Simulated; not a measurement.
# Rb4Se6Ge2, a composed functional: a self-consistent calculation at fixed positions

Program: an electronic-structure code (development build), plane waves with its own PAW datasets. The cell is strained, with displaced atoms. It was generated, and needn't be a real material.

## Input

Lengths are in Å, energies in eV and positions fractional. Keys for the starting density, mixing and convergence are left out.

```yaml
crystal:
  lattice:
    - [-0.005587, 7.009128, -0.007836]
    - [6.833264, -3.510002, 0.002042]
    - [-1.280013, 3.514631, -8.048261]
  atoms:
    - { symbol: Rb, position: [0.810636, 0.433748, 0.81327] }
    - { symbol: Rb, position: [0.186101, 0.572699, 0.180183] }
    - { symbol: Se, position: [0.111888, 0.805135, 0.584858] }
    - { symbol: Se, position: [0.88774, 0.194221, 0.408062] }
    - { symbol: Ge, position: [0.133944, 0.064737, 0.808213] }
    - { symbol: Ge, position: [0.884568, 0.948843, 0.1792] }
    - { symbol: Se, position: [0.29759, 0.013442, 0.996475] }
    - { symbol: Se, position: [0.713145, 0.007382, 0.009172] }
    - { symbol: Rb, position: [0.580301, 0.800115, 0.625491] }
    - { symbol: Rb, position: [0.414477, 0.194262, 0.377489] }
    - { symbol: Se, position: [0.289925, 0.359615, 0.774037] }
    - { symbol: Se, position: [0.714195, 0.63922, 0.227399] }
kpoints:
  mp_grid: { grid: [3, 3, 3], shift: [0.0, 0.0, 0.5] }
magnetization:
  spin_polarized: false
scf:
  occupations: { method: fermi_dirac }
  lower_state_search: "off"
hamiltonian:
  pseudopotentials: { kind: paw }
  xc:
    exchange: { pbe: { weight: 1.0, kappa: 0.886, mu: 0.2783 } }
    correlation: pbe
basis:
  ecutwfc: 420
```

## Result

- Free energy: -54866.0344 eV per cell, -4572.1695 eV per atom (its zero depends on the PAW datasets)
- Energy extrapolated to zero smearing: -54866.0331 eV per cell
- Valence electrons: 160
- k-points at the start of the run: 14
- Spin: not polarised

Electrons near each atom are the smooth valence density's integral over a sphere (radii in Å: Rb 1.40, Se 1.40, Ge 1.40). The spheres may overlap, only waves up to 11 Å⁻¹ are summed, and the values aren't ionic charges.

| Atom | Electrons |
|---|---|
| Rb 1 | 7.46 |
| Rb 2 | 7.46 |
| Se 3 | 15.05 |
| Se 4 | 15.09 |
| Ge 5 | 13.26 |
| Ge 6 | 13.14 |
| Se 7 | 15.02 |
| Se 8 | 15.01 |
| Rb 9 | 7.47 |
| Rb 10 | 7.47 |
| Se 11 | 15.33 |
| Se 12 | 15.16 |

Long-wave Fourier components of the smooth valence density, as its integral over the cell times exp(-iG·r), in electrons:

| h k l | d, Å | Re | Im |
|---|---|---|---|
| 0 0 1 | 8.045 | 14.3 | -0.54 |
| 0 1 0 | 6.746 | 35.7 | -2.61 |
| 1 -1 1 | 5.955 | 19.3 | 1.35 |
| 1 0 0 | 5.941 | 18.4 | -0.76 |
| 1 0 1 | 5.667 | 28.3 | -1.02 |
| 1 -1 0 | 5.664 | 23.6 | -1.28 |
| 0 1 -1 | 5.620 | 6.34 | -1.19 |
| 0 1 1 | 4.812 | 28.8 | -2.90 |
| 1 -1 2 | 4.220 | -40.6 | -0.32 |
| 1 0 -1 | 4.210 | -45.1 | 1.86 |
| 0 0 2 | 4.022 | -10.0 | -1.68 |
| 1 0 2 | 3.927 | -2.51 | -0.77 |
| 1 -1 -1 | 3.921 | -2.18 | -0.46 |
| 1 -2 1 | 3.801 | 5.01 | 1.39 |

This state isn't known to be the ground state.
